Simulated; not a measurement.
# Nd2Br4K2, PBE +U: a self-consistent calculation at fixed positions

Program: an electronic-structure code (development build), plane waves with its own PAW datasets. The cell is a known structure type with other elements put in, at an estimated volume. It was generated, and needn't be a real material.

## Input

Lengths are in Å, energies in eV and positions fractional. Keys for the starting density, mixing and convergence are left out.

```yaml
crystal:
  lattice:
    - [0.0, 4.52384341, 0.0]
    - [7.83690556, -2.2619212, 0.0]
    - [0.0, 0.0, -7.93434812]
  atoms:
    - { symbol: Nd, position: [0.1029, 0.2058, 0.25], spin: 3.0 }
    - { symbol: Nd, position: [0.8971, 0.7942, 0.75], spin: 3.0 }
    - { symbol: Br, position: [0.0, 0.0, 0.0] }
    - { symbol: Br, position: [0.0, 0.0, 0.5] }
    - { symbol: Br, position: [0.3038, 0.6076, 0.75] }
    - { symbol: Br, position: [0.6962, 0.3924, 0.25] }
    - { symbol: K, position: [0.6271, 0.2542, 0.75] }
    - { symbol: K, position: [0.3729, 0.7458, 0.25] }
kpoints:
  mp_grid: { grid: [4, 3, 3], shift: [0.5, 0.5, 0.0] }
magnetization:
  spin_polarized: true
scf:
  occupations: { method: fermi_dirac }
hamiltonian:
  pseudopotentials: { kind: paw }
  xc: pbe
  hubbard:
    projectors: all-electron-ortho-atomic
    sites: [{ species: Nd, l: f, u_eff: 6.46 }]
basis:
  ecutwfc: 420
```

## Result

- Free energy: -28875.7663 eV per cell, -3609.4708 eV per atom (its zero depends on the PAW datasets)
- Energy extrapolated to zero smearing: -28875.6958 eV per cell
- Valence electrons: 74
- k-points at the start of the run: 18 (the crystal's symmetry wasn't imposed)
- Spin: collinear
- Total spin moment of the cell: about 9.1 μB

Electrons near each atom are the smooth valence density's integral over a sphere (radii in Å: Nd 1.40, Br 1.40, K 1.40). The spheres may overlap, only waves up to 11 Å⁻¹ are summed, and the values aren't ionic charges. The spin moments are the program's own, from other spheres that don't overlap.

| Atom | Electrons | Spin moment, μB |
|---|---|---|
| Nd 1 | 12.02 | 3.72 |
| Nd 2 | 12.02 | 3.72 |
| Br 3 | 6.33 | -0.01 |
| Br 4 | 6.33 | -0.01 |
| Br 5 | 6.22 | -0.01 |
| Br 6 | 6.22 | -0.01 |
| K 7 | 7.81 | 0.04 |
| K 8 | 7.81 | 0.04 |

Long-wave Fourier components of the smooth valence density, as its integral over the cell times exp(-iG·r), in electrons:

| h k l | d, Å | Re | Im |
|---|---|---|---|
| 0 1 0 | 7.837 | 9.08 | 0.00 |
| 0 1 1 | 5.576 | -13.5 | 0.00 |
| 0 1 -1 | 5.576 | 13.5 | 0.00 |
| 1 0 0 | 4.346 | 12.3 | 0.00 |
| 1 -1 0 | 4.346 | 12.3 | 0.00 |
| 0 0 2 | 3.967 | -30.2 | 0.00 |
| 0 2 0 | 3.918 | -16.9 | 0.00 |
| 1 0 1 | 3.812 | -11.3 | 0.00 |
| 1 0 -1 | 3.812 | 11.3 | 0.00 |
| 1 -1 1 | 3.812 | 11.3 | 0.00 |
| 1 -1 -1 | 3.812 | -11.3 | 0.00 |
| 0 1 2 | 3.539 | 9.08 | 0.00 |
| 0 1 -2 | 3.539 | 9.08 | 0.00 |
| 0 2 1 | 3.513 | -1.93 | 0.00 |

This state isn't known to be the ground state. An open f shell has many self-consistent states, and a run often ends in a higher one.
